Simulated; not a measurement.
# Rh3Ce, r2SCAN: a self-consistent calculation at fixed positions

Program: an electronic-structure code (development build), plane waves with its own PAW datasets. The cell is a known structure type with other elements put in, at an estimated volume. It was generated, and needn't be a real material.

## Input

Lengths are in Å, energies in eV and positions fractional. Keys for the starting density, mixing and convergence are left out.

```yaml
crystal:
  lattice:
    - [4.501197, 0.0, 0.0]
    - [0.0, 4.501197, 0.0]
    - [0.0, 0.0, 4.501197]
  atoms:
    - { symbol: Rh, position: [0.0, 0.5, 0.5] }
    - { symbol: Rh, position: [0.5, 0.0, 0.5] }
    - { symbol: Rh, position: [0.5, 0.5, 0.0] }
    - { symbol: Ce, position: [0.0, 0.0, 0.0] }
kpoints:
  mp_grid: { grid: [4, 4, 4], shift: [0.5, 0.5, 0.5] }
magnetization:
  spin_polarized: false
scf:
  occupations: { method: fermi_dirac }
  lower_state_search: "off"
hamiltonian:
  pseudopotentials: { kind: paw }
  xc: r2scan
basis:
  ecutwfc: 500
```

## Result

- Free energy: -25835.1398 eV per cell, -6458.7849 eV per atom (its zero depends on the PAW datasets)
- Energy extrapolated to zero smearing: -25835.0194 eV per cell
- Valence electrons: 63
- k-points at the start of the run: 4
- Spin: not polarised

Electrons near each atom are the smooth valence density's integral over a sphere (radii in Å: Rh 1.40, Ce 1.40). The spheres may overlap, only waves up to 11 Å⁻¹ are summed, and the values aren't ionic charges.

| Atom | Electrons |
|---|---|
| Rh 1 | 15.88 |
| Rh 2 | 15.88 |
| Rh 3 | 15.88 |
| Ce 4 | 9.19 |

Long-wave Fourier components of the smooth valence density, as its integral over the cell times exp(-iG·r), in electrons:

| h k l | d, Å | Re | Im |
|---|---|---|---|
| 0 0 1 | 4.501 | -6.28 | 0.00 |
| 0 1 0 | 4.501 | -6.28 | 0.00 |
| 1 0 0 | 4.501 | -6.28 | 0.00 |
| 0 1 1 | 3.183 | -6.29 | 0.00 |
| 0 1 -1 | 3.183 | -6.29 | 0.00 |
| 1 0 1 | 3.183 | -6.29 | 0.00 |
| 1 0 -1 | 3.183 | -6.29 | 0.00 |
| 1 1 0 | 3.183 | -6.29 | 0.00 |
| 1 -1 0 | 3.183 | -6.29 | 0.00 |
| 1 1 1 | 2.599 | 31.3 | 0.00 |
| 1 1 -1 | 2.599 | 31.3 | 0.00 |
| 1 -1 1 | 2.599 | 31.3 | 0.00 |
| 1 -1 -1 | 2.599 | 31.3 | 0.00 |
| 0 0 2 | 2.251 | 26.0 | 0.00 |

This state isn't known to be the ground state.
